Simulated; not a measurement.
# Si2Rh3Ce2, revPBE: a self-consistent calculation at fixed positions

Program: an electronic-structure code (development build), plane waves with its own PAW datasets. The cell is a crystal's, with a point defect. It was generated, and needn't be a real material.

## Input

Lengths are in Å, energies in eV and positions fractional. Keys for the starting density, mixing and convergence are left out.

```yaml
crystal:
  lattice:
    - [3.901344, -0.045878, 0.05287]
    - [2.051309, -8.83012, 0.188113]
    - [-0.053213, 0.074182, -3.973017]
  atoms:
    - { symbol: Si, position: [0.32348, 0.369944, 0.75298] }
    - { symbol: Si, position: [0.691571, 0.647279, 0.248965] }
    - { symbol: Rh, position: [0.739378, 0.473929, 0.754054] }
    - { symbol: Rh, position: [0.272822, 0.494617, 0.222918] }
    - { symbol: Ce, position: [0.079705, 0.807106, 0.747435] }
    - { symbol: Ce, position: [0.930268, 0.185704, 0.240418] }
    - { symbol: Rh, position: [0.556355, 0.912787, 0.259192] }
kpoints:
  mp_grid: { grid: [5, 2, 5], shift: [0.0, 0.5, 0.0] }
magnetization:
  spin_polarized: false
scf:
  occupations: { method: fermi_dirac }
  lower_state_search: "off"
hamiltonian:
  pseudopotentials: { kind: paw }
  xc: revpbe
basis:
  ecutwfc: 420
```

## Result

- Free energy: -33670.5077 eV per cell, -4810.0725 eV per atom (its zero depends on the PAW datasets)
- Energy extrapolated to zero smearing: -33670.2859 eV per cell
- Valence electrons: 83
- k-points at the start of the run: 25
- Spin: not polarised

Electrons near each atom are the smooth valence density's integral over a sphere (radii in Å: Si 1.40, Rh 1.40, Ce 1.40). The spheres may overlap, only waves up to 11 Å⁻¹ are summed, and the values aren't ionic charges.

| Atom | Electrons |
|---|---|
| Si 1 | 4.71 |
| Si 2 | 3.92 |
| Rh 3 | 16.86 |
| Rh 4 | 16.82 |
| Ce 5 | 9.40 |
| Ce 6 | 9.30 |
| Rh 7 | 16.39 |

Long-wave Fourier components of the smooth valence density, as its integral over the cell times exp(-iG·r), in electrons:

| h k l | d, Å | Re | Im |
|---|---|---|---|
| 0 1 0 | 8.801 | -14.8 | 5.64 |
| 0 2 0 | 4.401 | 21.1 | 17.1 |
| 0 0 1 | 3.970 | 2.13 | -12.7 |
| 1 1 0 | 3.825 | -0.28 | -2.03 |
| 1 0 0 | 3.789 | -4.80 | 4.19 |
| 0 1 -1 | 3.669 | -2.39 | 10.1 |
| 0 1 1 | 3.570 | -3.39 | -11.7 |
| 1 2 0 | 3.282 | -14.8 | -9.05 |
| 1 -1 0 | 3.215 | -4.62 | 8.81 |
| 0 2 -1 | 3.003 | 3.29 | 4.79 |
| 0 3 0 | 2.934 | -26.7 | 3.59 |
| 0 2 1 | 2.896 | 0.44 | -5.71 |
| 1 1 -1 | 2.802 | -9.95 | -9.83 |
| 1 0 -1 | 2.766 | 11.6 | -11.3 |

This state isn't known to be the ground state.
